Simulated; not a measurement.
# TbAl2Si2, a composed functional: a self-consistent calculation at fixed positions

Program: an electronic-structure code (development build), plane waves with its own PAW datasets. The cell is strained, with displaced atoms. It was generated, and needn't be a real material.

## Input

Lengths are in Å, energies in eV and positions fractional. Keys for the starting density, mixing and convergence are left out.

```yaml
crystal:
  lattice:
    - [2.100267, 3.657819, 0.059323]
    - [-2.198166, 3.714341, -0.054461]
    - [0.179379, 0.004425, 6.7934]
  atoms:
    - { symbol: Tb, position: [0.005971, 0.999383, 0.006846] }
    - { symbol: Al, position: [0.339375, 0.309721, 0.636324] }
    - { symbol: Al, position: [0.678308, 0.677903, 0.360775] }
    - { symbol: Si, position: [0.330367, 0.353043, 0.255259] }
    - { symbol: Si, position: [0.668175, 0.665913, 0.734604] }
kpoints:
  mp_grid: { grid: [5, 5, 3], shift: [0.5, 0.0, 0.5] }
magnetization:
  spin_polarized: false
scf:
  occupations: { method: cold, width: 0.0937 }
  lower_state_search: "off"
hamiltonian:
  pseudopotentials: { kind: paw }
  xc:
    exchange: { pbe: { weight: 1.0, kappa: 1.169, mu: 0.2131 } }
    correlation: lda
basis:
  ecutwfc: 420
```

## Result

- Free energy: -12419.1536 eV per cell, -2483.8307 eV per atom (its zero depends on the PAW datasets)
- Energy extrapolated to zero smearing: -12419.1392 eV per cell
- Valence electrons: 33
- k-points at the start of the run: 38
- Spin: not polarised

Electrons near each atom are the smooth valence density's integral over a sphere (radii in Å: Tb 1.40, Al 1.40, Si 1.40). The spheres may overlap, only waves up to 11 Å⁻¹ are summed, and the values aren't ionic charges.

| Atom | Electrons |
|---|---|
| Tb 1 | 16.88 |
| Al 2 | 2.09 |
| Al 3 | 2.12 |
| Si 4 | 3.51 |
| Si 5 | 3.49 |

Long-wave Fourier components of the smooth valence density, as its integral over the cell times exp(-iG·r), in electrons:

| h k l | d, Å | Re | Im |
|---|---|---|---|
| 0 0 1 | 6.786 | 13.6 | -0.77 |
| 0 1 0 | 3.753 | 10.6 | 0.16 |
| 1 1 0 | 3.685 | 10.5 | -0.33 |
| 1 0 0 | 3.667 | 10.5 | -0.46 |
| 0 0 2 | 3.393 | 9.31 | -1.32 |
| 0 1 -1 | 3.349 | 14.6 | 0.32 |
| 1 0 1 | 3.291 | 11.4 | -1.17 |
| 1 1 1 | 3.242 | 14.6 | -1.00 |
| 1 1 -1 | 3.235 | 11.3 | 0.30 |
| 0 1 1 | 3.223 | 11.4 | -0.36 |
| 1 0 -1 | 3.166 | 14.1 | 0.03 |
| 0 1 -2 | 2.575 | 11.2 | 0.87 |
| 1 0 2 | 2.550 | 10.6 | -1.18 |
| 1 1 2 | 2.499 | 10.5 | -1.20 |

This state isn't known to be the ground state.
